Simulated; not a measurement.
# Tl2Ho2, PBE: a self-consistent calculation at fixed positions

Program: an electronic-structure code (development build), plane waves with its own PAW datasets. The cell matches entry 2310948 of the Crystallography Open Database, at 1.043 times its volume per atom.

## Input

Lengths are in Å, energies in eV and positions fractional. Keys for the starting density, mixing and convergence are left out.

```yaml
crystal:
  lattice:
    - [3.77275836, 0.0, 0.0]
    - [0.0, 7.54551672, 0.0]
    - [0.0, 0.0, 3.77275836]
  atoms:
    - { symbol: Tl, position: [0.5, 0.25, 0.5], spin: 0.0 }
    - { symbol: Tl, position: [0.5, 0.75, 0.5], spin: 0.0 }
    - { symbol: Ho, position: [0.0, 0.0, 0.0], spin: 4.0 }
    - { symbol: Ho, position: [0.0, 0.5, 0.0], spin: -4.0 }
kpoints:
  mp_grid: { grid: [5, 3, 5], shift: [0.5, 0.0, 0.5] }
magnetization:
  spin_polarized: true
scf:
  occupations: { method: cold, width: 0.0124 }
hamiltonian:
  pseudopotentials: { kind: paw }
  xc: pbe
basis:
  ecutwfc: 420
```

## Result

- Free energy: -45528.5753 eV per cell, -11382.1438 eV per atom (its zero depends on the PAW datasets)
- Energy extrapolated to zero smearing: -45528.5756 eV per cell
- Valence electrons: 68
- k-points at the start of the run: 38 (the crystal's symmetry wasn't imposed)
- Spin: collinear
- Total spin moment of the cell: about 0.0 μB

Electrons near each atom are the smooth valence density's integral over a sphere (radii in Å: Tl 1.40, Ho 1.40). The spheres may overlap, only waves up to 11 Å⁻¹ are summed, and the values aren't ionic charges. The spin moments are the program's own, from other spheres that don't overlap.

| Atom | Electrons | Spin moment, μB |
|---|---|---|
| Tl 1 | 11.43 | 0.00 |
| Tl 2 | 11.43 | 0.00 |
| Ho 3 | 18.88 | 3.40 |
| Ho 4 | 18.88 | -3.40 |

Long-wave Fourier components of the smooth valence density, as its integral over the cell times exp(-iG·r), in electrons:

| h k l | d, Å | Re | Im |
|---|---|---|---|
| 0 0 1 | 3.773 | 13.8 | 0.00 |
| 0 2 0 | 3.773 | 13.8 | 0.00 |
| 1 0 0 | 3.773 | 13.8 | 0.00 |
| 0 2 1 | 2.668 | 36.8 | 0.00 |
| 0 2 -1 | 2.668 | 36.8 | 0.00 |
| 1 0 1 | 2.668 | 36.8 | 0.00 |
| 1 0 -1 | 2.668 | 36.8 | 0.00 |
| 1 2 0 | 2.668 | 36.8 | 0.00 |
| 1 -2 0 | 2.668 | 36.8 | 0.00 |
| 1 2 1 | 2.178 | 12.2 | 0.00 |
| 1 2 -1 | 2.178 | 12.2 | 0.00 |
| 1 -2 1 | 2.178 | 12.2 | 0.00 |
| 1 -2 -1 | 2.178 | 12.2 | 0.00 |
| 0 0 2 | 1.886 | 24.2 | 0.00 |

This state isn't known to be the ground state. An open f shell has many self-consistent states, and a run often ends in a higher one.
